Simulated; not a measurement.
# NiSbHo, PBE: a self-consistent calculation at fixed positions

Program: an electronic-structure code (development build), plane waves with its own PAW datasets. The cell matches entry 1537832 of the Crystallography Open Database, at 1.023 times its volume per atom.

## Input

Lengths are in Å, energies in eV and positions fractional. Keys for the starting density, mixing and convergence are left out.

```yaml
crystal:
  lattice:
    - [0.0, 3.16911228, 3.16911228]
    - [3.16911228, 0.0, 3.16911228]
    - [3.16911228, 3.16911228, 0.0]
  atoms:
    - { symbol: Ni, position: [0.25, 0.25, 0.25] }
    - { symbol: Sb, position: [0.0, 0.0, 0.0] }
    - { symbol: Ho, position: [0.5, 0.5, 0.5] }
kpoints:
  mp_grid: { grid: [5, 5, 5], shift: [0.0, 0.0, 0.0] }
magnetization:
  spin_polarized: true
scf:
  occupations: { method: fermi_dirac }
hamiltonian:
  pseudopotentials: { kind: paw }
  xc: pbe
basis:
  ecutwfc: 420
```

## Result

- Free energy: -23645.9335 eV per cell, -7881.9778 eV per atom (its zero depends on the PAW datasets)
- Energy extrapolated to zero smearing: -23645.8889 eV per cell
- Valence electrons: 54
- k-points at the start of the run: 63 (the crystal's symmetry wasn't imposed)
- Spin: collinear
- Total spin moment of the cell: about 3.8 μB

Electrons near each atom are the smooth valence density's integral over a sphere (radii in Å: Ni 1.38, Sb 1.40, Ho 1.40). The spheres may overlap, only waves up to 11 Å⁻¹ are summed, and the values aren't ionic charges. The spin moments are the program's own, from other spheres that don't overlap.

| Atom | Electrons | Spin moment, μB |
|---|---|---|
| Ni 1 | 17.78 | 0.07 |
| Sb 2 | 13.26 | 0.00 |
| Ho 3 | 18.98 | 3.72 |

Long-wave Fourier components of the smooth valence density, as its integral over the cell times exp(-iG·r), in electrons:

| h k l | d, Å | Re | Im |
|---|---|---|---|
| 0 0 1 | 3.659 | -4.91 | -14.9 |
| 0 1 0 | 3.659 | -4.91 | -14.9 |
| 1 0 0 | 3.659 | -4.91 | -14.9 |
| 1 1 1 | 3.659 | -4.91 | 14.9 |
| 0 1 1 | 3.169 | 9.27 | 0.00 |
| 1 0 1 | 3.169 | 9.27 | 0.00 |
| 1 1 0 | 3.169 | 9.27 | 0.00 |
| 1 2 1 | 2.241 | 28.6 | 0.00 |
| 2 1 1 | 2.241 | 28.6 | 0.00 |
| 0 1 -1 | 2.241 | 28.6 | 0.00 |
| 1 0 -1 | 2.241 | 28.6 | 0.00 |
| 1 1 2 | 2.241 | 28.6 | 0.00 |
| 1 -1 0 | 2.241 | 28.6 | 0.00 |
| 0 1 2 | 1.911 | -3.31 | 10.0 |

This state isn't known to be the ground state. An open f shell has many self-consistent states, and a run often ends in a higher one.
